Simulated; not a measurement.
# Pt4Sb4Se4, r2SCAN: a self-consistent calculation at fixed positions

Program: an electronic-structure code (development build), plane waves with its own PAW datasets. The cell is a known structure type with other elements put in, at an estimated volume, with no exact symmetry. It was generated, and needn't be a real material.

## Input

Lengths are in Å, energies in eV and positions fractional. Keys for the starting density, mixing and convergence are left out.

```yaml
crystal:
  lattice:
    - [6.28692758, 8.723e-05, 0.05170593]
    - [8.723e-05, 6.40697313, 0.00410403]
    - [0.05170593, 0.00410403, 6.47264359]
  atoms:
    - { symbol: Pt, position: [0.266839, 0.746019, 0.233699] }
    - { symbol: Pt, position: [0.245848, 0.239183, 0.726441] }
    - { symbol: Pt, position: [0.731462, 0.737002, 0.754852] }
    - { symbol: Pt, position: [0.730758, 0.245963, 0.244476] }
    - { symbol: Sb, position: [0.132314, 0.112785, 0.151011] }
    - { symbol: Sb, position: [0.365813, 0.856997, 0.622007] }
    - { symbol: Sb, position: [0.628885, 0.383039, 0.870013] }
    - { symbol: Sb, position: [0.874238, 0.615182, 0.364309] }
    - { symbol: Se, position: [0.644686, 0.868704, 0.124976] }
    - { symbol: Se, position: [0.882337, 0.12032, 0.607276] }
    - { symbol: Se, position: [0.102769, 0.627664, 0.84796] }
    - { symbol: Se, position: [0.341293, 0.379145, 0.380296] }
kpoints:
  mp_grid: { grid: [3, 3, 3], shift: [0.5, 0.5, 0.0] }
magnetization:
  spin_polarized: false
scf:
  occupations: { method: gaussian, width: 0.0118 }
  lower_state_search: "off"
hamiltonian:
  pseudopotentials: { kind: paw }
  xc: r2scan
basis:
  ecutwfc: 500
```

## Result

- Free energy: -98060.7083 eV per cell, -8171.7257 eV per atom (its zero depends on the PAW datasets)
- Energy extrapolated to zero smearing: -98060.7075 eV per cell
- Valence electrons: 196
- k-points at the start of the run: 14
- Spin: not polarised

Electrons near each atom are the smooth valence density's integral over a sphere (radii in Å: Pt 1.40, Sb 1.40, Se 1.40). The spheres may overlap, only waves up to 11 Å⁻¹ are summed, and the values aren't ionic charges.

| Atom | Electrons |
|---|---|
| Pt 1 | 17.11 |
| Pt 2 | 17.07 |
| Pt 3 | 17.21 |
| Pt 4 | 17.06 |
| Sb 5 | 13.09 |
| Sb 6 | 13.16 |
| Sb 7 | 13.13 |
| Sb 8 | 13.08 |
| Se 9 | 15.12 |
| Se 10 | 15.02 |
| Se 11 | 15.08 |
| Se 12 | 15.16 |

Long-wave Fourier components of the smooth valence density, as the integral over the cell of the density times exp(-iG·r), in electrons:

| h k l | d, Å | Re | Im |
|---|---|---|---|
| 0 0 1 | 6.472 | -4.41 | -1.20 |
| 0 1 0 | 6.407 | -1.82 | 2.70 |
| 1 0 0 | 6.286 | 0.75 | -0.48 |
| 0 1 1 | 4.556 | -2.51 | 5.12 |
| 0 1 -1 | 4.550 | 2.68 | 11.8 |
| 1 0 1 | 4.546 | -3.21 | 10.9 |
| 1 1 0 | 4.487 | -1.54 | -0.62 |
| 1 -1 0 | 4.487 | 2.62 | 3.95 |
| 1 0 -1 | 4.473 | -2.92 | 3.15 |
| 1 1 1 | 3.709 | 0.98 | -17.5 |
| 1 -1 1 | 3.706 | -1.01 | 12.0 |
| 1 -1 -1 | 3.669 | -7.56 | -22.6 |
| 1 1 -1 | 3.666 | -3.85 | 18.2 |
| 0 0 2 | 3.236 | -50.7 | -5.87 |

This state isn't known to be the ground state.
